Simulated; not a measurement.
# N2SiF6, PBE: a self-consistent calculation at fixed positions

Program: an electronic-structure code (development build), plane waves with its own PAW datasets. The cell is disordered. It was generated, and needn't be a real material.

## Input

Lengths are in Å, energies in eV and positions fractional. Keys for the starting density, mixing and convergence are left out.

```yaml
crystal:
  lattice:
    - [5.766126, -0.902011, 0.183999]
    - [-0.00586, 4.923037, -0.584043]
    - [0.405481, -0.169005, 5.132455]
  atoms:
    - { symbol: "N", position: [0.877942, 0.355562, 0.372101] }
    - { symbol: "N", position: [0.700932, 0.42157, 0.948559] }
    - { symbol: Si, position: [0.1945, 0.738829, 0.712135] }
    - { symbol: F, position: [0.657733, 0.929257, 0.020084] }
    - { symbol: F, position: [0.46902, 0.253387, 0.567403] }
    - { symbol: F, position: [0.31578, 0.128712, 0.156056] }
    - { symbol: F, position: [0.673045, 0.877051, 0.558418] }
    - { symbol: F, position: [0.969253, 0.824085, 0.222863] }
    - { symbol: F, position: [0.349413, 0.609548, 0.175129] }
kpoints:
  mp_grid: { grid: [3, 4, 4], shift: [0.5, 0.0, 0.0] }
magnetization:
  spin_polarized: false
scf:
  occupations: { method: fermi_dirac }
  lower_state_search: "off"
hamiltonian:
  pseudopotentials: { kind: paw }
  xc: pbe
basis:
  ecutwfc: 420
```

## Result

- Free energy: -6224.2698 eV per cell, -691.5855 eV per atom (its zero depends on the PAW datasets)
- Energy extrapolated to zero smearing: -6224.0129 eV per cell
- Valence electrons: 56
- k-points at the start of the run: 26
- Spin: not polarised

Electrons near each atom are the smooth valence density's integral over a sphere (radii in Å: N 1.02, Si 1.40, F 0.96). The spheres may overlap, only waves up to 11 Å⁻¹ are summed, and the values aren't ionic charges.

| Atom | Electrons |
|---|---|
| N 1 | 3.88 |
| N 2 | 3.85 |
| Si 3 | 2.05 |
| F 4 | 6.36 |
| F 5 | 6.41 |
| F 6 | 6.38 |
| F 7 | 6.40 |
| F 8 | 6.40 |
| F 9 | 6.42 |

Long-wave Fourier components of the smooth valence density, as its integral over the cell times exp(-iG·r), in electrons:

| h k l | d, Å | Re | Im |
|---|---|---|---|
| 1 0 0 | 5.741 | -10.6 | 4.84 |
| 0 0 1 | 5.071 | 2.61 | -13.0 |
| 0 1 0 | 4.851 | 6.29 | 2.78 |
| 1 -1 0 | 3.999 | 2.11 | -1.97 |
| 1 0 1 | 3.988 | -6.82 | -7.73 |
| 0 1 -1 | 3.768 | -2.83 | 4.96 |
| 1 0 -1 | 3.637 | 6.55 | 3.12 |
| 1 1 0 | 3.468 | -5.91 | 10.2 |
| 1 -1 1 | 3.448 | -0.79 | -1.51 |
| 0 1 1 | 3.291 | 4.37 | 3.52 |
| 1 1 -1 | 2.917 | 2.00 | -0.59 |
| 1 -1 -1 | 2.902 | 1.11 | 3.33 |
| 2 0 0 | 2.870 | -3.30 | 4.55 |
| 1 1 1 | 2.810 | 3.06 | -5.43 |

This state isn't known to be the ground state.
